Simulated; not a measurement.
# Mg3As3Zr3, a composed functional: a self-consistent calculation at fixed positions

Program: an electronic-structure code (development build), plane waves with its own PAW datasets. The cell is a known structure type with other elements put in, at an estimated volume. It was generated, and needn't be a real material.

## Input

Lengths are in Å, energies in eV and positions fractional. Keys for the starting density, mixing and convergence are left out.

```yaml
crystal:
  lattice:
    - [3.448945, 5.973745, 0.0]
    - [-3.448945, 5.973745, 0.0]
    - [0.0, 0.0, 4.221515]
  atoms:
    - { symbol: Mg, position: [0.7561, 0.2439, 0.5] }
    - { symbol: Mg, position: [0.2439, 0.0, 0.5] }
    - { symbol: Mg, position: [0.0, 0.7561, 0.5] }
    - { symbol: As, position: [0.0, 0.0, 0.0] }
    - { symbol: As, position: [0.6667, 0.6666, 0.5] }
    - { symbol: As, position: [0.3333, 0.3334, 0.5] }
    - { symbol: Zr, position: [0.42431, 0.57569, 0.0] }
    - { symbol: Zr, position: [0.57569, 0.0, 0.0] }
    - { symbol: Zr, position: [0.0, 0.42431, 0.0] }
kpoints:
  mp_grid: { grid: [2, 2, 3], shift: [0, 0, 0] }
magnetization:
  spin_polarized: false
scf:
  occupations: { method: fermi_dirac }
hamiltonian:
  pseudopotentials: { kind: paw }
  xc:
    exchange: pbe
    correlation: pbe
    exx: { coeff: 0.258, omega: 0.128 }
basis:
  ecutwfc: 420
```

## Result

The hybrid ran on the mesh above. Its free energy and density were then corrected to a 3×3×4 mesh, by adding the change that a PBE run showed between the two meshes.

- Free energy: -32907.1750 eV per cell, -3656.3528 eV per atom (its zero depends on the PAW datasets)
- Valence electrons: 111
- k-points at the start of the run: 6
- Spin: not polarised

Electrons near each atom are the smooth valence density's integral over a sphere (radii in Å: Mg 1.40, As 1.40, Zr 1.40). The spheres may overlap, only waves up to 11 Å⁻¹ are summed, and the values aren't ionic charges.

| Atom | Electrons |
|---|---|
| Mg 1 | 9.18 |
| Mg 2 | 9.18 |
| Mg 3 | 9.18 |
| As 4 | 14.25 |
| As 5 | 14.26 |
| As 6 | 14.26 |
| Zr 7 | 9.91 |
| Zr 8 | 9.91 |
| Zr 9 | 9.91 |

Long-wave Fourier components of the smooth valence density, as its integral over the cell times exp(-iG·r), in electrons:

| h k l | d, Å | Re | Im |
|---|---|---|---|
| 0 1 0 | 5.974 | 1.99 | 0.00 |
| 1 0 0 | 5.974 | 2.00 | 0.00 |
| 1 1 0 | 5.974 | 2.00 | 0.00 |
| 0 0 1 | 4.221 | -12.0 | 0.00 |
| 1 2 0 | 3.449 | 17.7 | -2.72 |
| 1 -1 0 | 3.449 | 17.7 | -2.72 |
| 2 1 0 | 3.449 | 17.7 | 2.72 |
| 0 1 1 | 3.447 | 8.56 | 0.00 |
| 0 1 -1 | 3.447 | 8.56 | 0.00 |
| 1 0 1 | 3.447 | 8.55 | 0.00 |
| 1 0 -1 | 3.447 | 8.55 | 0.00 |
| 1 1 1 | 3.447 | 8.55 | 0.00 |
| 1 1 -1 | 3.447 | 8.55 | 0.00 |
| 0 2 0 | 2.987 | 5.40 | 0.00 |

This state isn't known to be the ground state.
